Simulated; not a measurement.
# Gd2Co4, PBE: a self-consistent calculation at fixed positions

Program: an electronic-structure code (development build), plane waves with its own PAW datasets. The cell is a known structure type with other elements put in, then strained and with its atoms displaced. It was generated, and needn't be a real material.

## Input

Lengths are in Å, energies in eV and positions fractional. Keys for the starting density, mixing and convergence are left out.

```yaml
crystal:
  lattice:
    - [0.086976, 3.651514, 3.77327]
    - [3.906628, -0.046595, 3.906841]
    - [3.896453, 3.774909, -0.036419]
  atoms:
    - { symbol: Gd, position: [0.993282, 0.001366, 0.009036] }
    - { symbol: Gd, position: [0.252914, 0.255646, 0.242876] }
    - { symbol: Co, position: [0.629965, 0.630414, 0.618803] }
    - { symbol: Co, position: [0.133983, 0.635107, 0.627105] }
    - { symbol: Co, position: [0.612928, 0.642649, 0.114181] }
    - { symbol: Co, position: [0.621384, 0.132096, 0.628634] }
kpoints:
  mp_grid: { grid: [4, 4, 4], shift: [0.0, 0.5, 0.0] }
magnetization:
  spin_polarized: false
scf:
  occupations: { method: fermi_dirac }
  lower_state_search: "off"
hamiltonian:
  pseudopotentials: { kind: paw }
  xc: pbe
basis:
  ecutwfc: 420
```

## Result

- Free energy: -39154.4575 eV per cell, -6525.7429 eV per atom (its zero depends on the PAW datasets)
- Energy extrapolated to zero smearing: -39153.5087 eV per cell
- Valence electrons: 104
- k-points at the start of the run: 32
- Spin: not polarised

Electrons near each atom are the smooth valence density's integral over a sphere (radii in Å: Gd 1.40, Co 1.39). The spheres may overlap, only waves up to 11 Å⁻¹ are summed, and the values aren't ionic charges.

| Atom | Electrons |
|---|---|
| Gd 1 | 15.90 |
| Gd 2 | 15.90 |
| Co 3 | 16.40 |
| Co 4 | 16.42 |
| Co 5 | 16.39 |
| Co 6 | 16.39 |

Long-wave Fourier components of the smooth valence density, as its integral over the cell times exp(-iG·r), in electrons:

| h k l | d, Å | Re | Im |
|---|---|---|---|
| 0 1 0 | 4.478 | -5.83 | 8.65 |
| 0 0 1 | 4.466 | -5.87 | 7.06 |
| 1 1 1 | 4.405 | -8.15 | -6.13 |
| 1 0 0 | 4.274 | -8.69 | 6.45 |
| 0 1 1 | 3.857 | 0.52 | -0.95 |
| 1 1 0 | 3.854 | 0.59 | 1.04 |
| 1 0 1 | 3.733 | -0.92 | -0.68 |
| 1 2 1 | 2.762 | 19.2 | -2.23 |
| 0 1 -1 | 2.744 | 19.4 | 0.62 |
| 1 1 2 | 2.711 | 19.0 | -4.32 |
| 1 0 -1 | 2.692 | 18.9 | 0.47 |
| 1 -1 0 | 2.655 | 18.5 | 1.98 |
| 2 1 1 | 2.623 | 18.6 | 3.81 |
| 1 2 0 | 2.360 | 25.4 | 22.8 |

This state isn't known to be the ground state.
